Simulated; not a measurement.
# Se3Tm4, PBE: a self-consistent calculation at fixed positions

Program: an electronic-structure code (development build), plane waves with its own PAW datasets. The cell is a crystal's, with a point defect. It was generated, and needn't be a real material.

## Input

Lengths are in Å, energies in eV and positions fractional. Keys for the starting density, mixing and convergence are left out.

```yaml
crystal:
  lattice:
    - [-2.830868, 5.600097, 2.817269]
    - [2.804828, -2.798354, 5.60511]
    - [2.81935, 2.798007, -0.007435]
  atoms:
    - { symbol: Se, position: [0.997064, 0.003495, 0.999023] }
    - { symbol: Se, position: [0.991805, 0.503267, 0.502863] }
    - { symbol: Se, position: [0.502346, 0.251559, 0.245871] }
    - { symbol: Tm, position: [0.248063, 0.375597, 0.870452] }
    - { symbol: Tm, position: [0.252843, 0.879375, 0.374865] }
    - { symbol: Tm, position: [0.754609, 0.12451, 0.615921] }
    - { symbol: Tm, position: [0.753699, 0.625848, 0.115139] }
kpoints:
  mp_grid: { grid: [3, 3, 5], shift: [0.5, 0.0, 0.0] }
magnetization:
  spin_polarized: false
scf:
  occupations: { method: fermi_dirac }
  lower_state_search: "off"
hamiltonian:
  pseudopotentials: { kind: paw }
  xc: pbe
basis:
  ecutwfc: 420
```

## Result

- Free energy: -68063.8125 eV per cell, -9723.4018 eV per atom (its zero depends on the PAW datasets)
- Energy extrapolated to zero smearing: -68063.0895 eV per cell
- Valence electrons: 140
- k-points at the start of the run: 23
- Spin: not polarised

Electrons near each atom are the smooth valence density's integral over a sphere (radii in Å: Se 1.40, Tm 1.40). The spheres may overlap, only waves up to 11 Å⁻¹ are summed, and the values aren't ionic charges.

| Atom | Electrons |
|---|---|
| Se 1 | 15.28 |
| Se 2 | 15.28 |
| Se 3 | 15.27 |
| Tm 4 | 20.90 |
| Tm 5 | 20.86 |
| Tm 6 | 20.93 |
| Tm 7 | 20.90 |

Long-wave Fourier components of the smooth valence density, as its integral over the cell times exp(-iG·r), in electrons:

| h k l | d, Å | Re | Im |
|---|---|---|---|
| 0 1 0 | 6.761 | 0.33 | -14.9 |
| 1 0 0 | 6.503 | 15.5 | 1.24 |
| 1 -1 0 | 5.153 | 0.07 | -14.0 |
| 1 1 0 | 4.327 | -0.43 | 12.0 |
| 0 0 1 | 3.808 | 0.03 | -11.7 |
| 1 0 1 | 3.790 | 0.45 | 13.1 |
| 0 1 1 | 3.392 | 9.69 | -0.87 |
| 0 2 0 | 3.380 | 12.6 | -0.81 |
| 1 -1 1 | 3.380 | 11.9 | 0.93 |
| 2 0 0 | 3.251 | -31.4 | 3.20 |
| 0 1 -1 | 3.248 | -31.4 | 2.24 |
| 1 -2 0 | 3.237 | -31.4 | 1.69 |
| 1 1 1 | 3.237 | -31.4 | -0.74 |
| 2 -1 0 | 3.151 | 0.49 | 11.0 |

This state isn't known to be the ground state.
